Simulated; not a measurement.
# LaBAl2Ru2, HSE06: a self-consistent calculation at fixed positions

Program: an electronic-structure code (development build), plane waves with its own PAW datasets. The cell is strained, with displaced atoms. It was generated, and needn't be a real material.

## Input

Lengths are in Å, energies in eV and positions fractional. Keys for the starting density, mixing and convergence are left out.

```yaml
crystal:
  lattice:
    - [4.397523, 0.08178, -0.094333]
    - [0.08178, 4.194785, 0.015883]
    - [-0.126837, 0.021356, 5.878933]
  atoms:
    - { symbol: La, position: [0.992972, 0.999927, 0.493014] }
    - { symbol: B, position: [0.991261, 0.00839, 0.993687] }
    - { symbol: Al, position: [0.488043, 0.497331, 0.250114] }
    - { symbol: Al, position: [0.500189, 0.499963, 0.742403] }
    - { symbol: Ru, position: [0.99018, 0.49732, 0.002495], spin: 2.0 }
    - { symbol: Ru, position: [0.496961, 0.999072, 0.99642], spin: 2.0 }
kpoints:
  mp_grid: { grid: [3, 3, 2], shift: [0, 0, 0] }
magnetization:
  spin_polarized: true
scf:
  occupations: { method: gaussian, width: 0.0155 }
hamiltonian:
  pseudopotentials: { kind: paw }
  xc: hse06
basis:
  ecutwfc: 420
```

## Result

The hybrid ran on the mesh above. Its free energy and density were then corrected to a 4×4×3 mesh, by adding the change that a PBE run showed between the two meshes.

- Free energy: -19251.0840 eV per cell, -3208.5140 eV per atom (its zero depends on the PAW datasets)
- Valence electrons: 52
- k-points at the start of the run: 10
- Spin: collinear
- Total spin moment of the cell: about -0.1 μB

Electrons near each atom are the smooth valence density's integral over a sphere (radii in Å: La 1.40, B 1.15, Al 1.40, Ru 1.40). The spheres may overlap, only waves up to 11 Å⁻¹ are summed, and the values aren't ionic charges. The spin moments are the program's own, from other spheres that don't overlap.

| Atom | Electrons | Spin moment, μB |
|---|---|---|
| La 1 | 8.11 | -0.02 |
| B 2 | 2.96 | 0.00 |
| Al 3 | 2.24 | 0.00 |
| Al 4 | 2.20 | 0.00 |
| Ru 5 | 15.37 | 0.05 |
| Ru 6 | 15.31 | 0.01 |

Long-wave Fourier components of the smooth valence density, as its integral over the cell times exp(-iG·r), in electrons:

| h k l | d, Å | Re | Im |
|---|---|---|---|
| 0 0 1 | 5.875 | 22.2 | -0.17 |
| 1 0 0 | 4.392 | 5.69 | 0.83 |
| 0 1 0 | 4.192 | 5.58 | -0.27 |
| 1 0 -1 | 3.593 | -3.38 | 0.94 |
| 1 0 1 | 3.447 | -3.27 | -0.23 |
| 0 1 1 | 3.427 | -3.22 | 0.06 |
| 0 1 -1 | 3.399 | -3.15 | -0.49 |
| 1 1 0 | 3.092 | -13.2 | -0.80 |
| 1 -1 0 | 2.976 | -13.1 | -0.20 |
| 0 0 2 | 2.937 | 22.9 | 0.51 |
| 1 1 -1 | 2.764 | -20.1 | -0.91 |
| 1 1 1 | 2.710 | -19.5 | -1.21 |
| 1 -1 -1 | 2.694 | -19.4 | -0.35 |
| 1 -1 1 | 2.618 | -18.7 | -0.64 |

This state isn't known to be the ground state.
